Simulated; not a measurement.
# WAg2Cl6, PBE: a self-consistent calculation at fixed positions

Program: an electronic-structure code (development build), plane waves with its own PAW datasets. The cell is a known structure type with other elements put in, at an estimated volume. It was generated, and needn't be a real material.

## Input

Lengths are in Å, energies in eV and positions fractional. Keys for the starting density, mixing and convergence are left out.

```yaml
crystal:
  lattice:
    - [0.0, 4.734106, 4.734106]
    - [4.734106, 0.0, 4.734106]
    - [4.734106, 4.734106, 0.0]
  atoms:
    - { symbol: W, position: [0.0, 0.0, 0.0] }
    - { symbol: Ag, position: [0.25, 0.25, 0.25] }
    - { symbol: Ag, position: [0.75, 0.75, 0.75] }
    - { symbol: Cl, position: [0.2312, 0.7688, 0.7688] }
    - { symbol: Cl, position: [0.7688, 0.2312, 0.7688] }
    - { symbol: Cl, position: [0.7688, 0.2312, 0.2312] }
    - { symbol: Cl, position: [0.2312, 0.7688, 0.2312] }
    - { symbol: Cl, position: [0.7688, 0.7688, 0.2312] }
    - { symbol: Cl, position: [0.2312, 0.2312, 0.7688] }
kpoints:
  mp_grid: { grid: [4, 4, 4], shift: [0.0, 0.0, 0.0] }
magnetization:
  spin_polarized: false
scf:
  occupations: { method: fermi_dirac }
  lower_state_search: "off"
hamiltonian:
  pseudopotentials: { kind: paw }
  xc: pbe
basis:
  ecutwfc: 420
```

## Result

- Free energy: -32045.3568 eV per cell, -3560.5952 eV per atom (its zero depends on the PAW datasets)
- Energy extrapolated to zero smearing: -32045.2789 eV per cell
- Valence electrons: 94
- k-points at the start of the run: 8
- Spin: not polarised

Electrons near each atom are the smooth valence density's integral over a sphere (radii in Å: W 1.40, Ag 1.40, Cl 1.28). The spheres may overlap, only waves up to 11 Å⁻¹ are summed, and the values aren't ionic charges.

| Atom | Electrons |
|---|---|
| W 1 | 13.38 |
| Ag 2 | 17.70 |
| Ag 3 | 17.70 |
| Cl 4 | 6.37 |
| Cl 5 | 6.37 |
| Cl 6 | 6.37 |
| Cl 7 | 6.37 |
| Cl 8 | 6.37 |
| Cl 9 | 6.37 |

Long-wave Fourier components of the smooth valence density, as its integral over the cell times exp(-iG·r), in electrons:

| h k l | d, Å | Re | Im |
|---|---|---|---|
| 0 0 1 | 5.466 | 15.2 | 0.00 |
| 0 1 0 | 5.466 | 15.2 | 0.00 |
| 1 0 0 | 5.466 | 15.2 | 0.00 |
| 1 1 1 | 5.466 | 15.2 | 0.00 |
| 0 1 1 | 4.734 | -10.4 | 0.00 |
| 1 0 1 | 4.734 | -10.4 | 0.00 |
| 1 1 0 | 4.734 | -10.4 | 0.00 |
| 1 1 2 | 3.348 | 27.7 | 0.00 |
| 1 -1 0 | 3.348 | 27.7 | 0.00 |
| 0 1 -1 | 3.348 | 27.7 | 0.00 |
| 1 0 -1 | 3.348 | 27.7 | 0.00 |
| 1 2 1 | 3.348 | 27.7 | 0.00 |
| 2 1 1 | 3.348 | 27.7 | 0.00 |
| 0 1 2 | 2.855 | 6.15 | 0.00 |

This state isn't known to be the ground state.
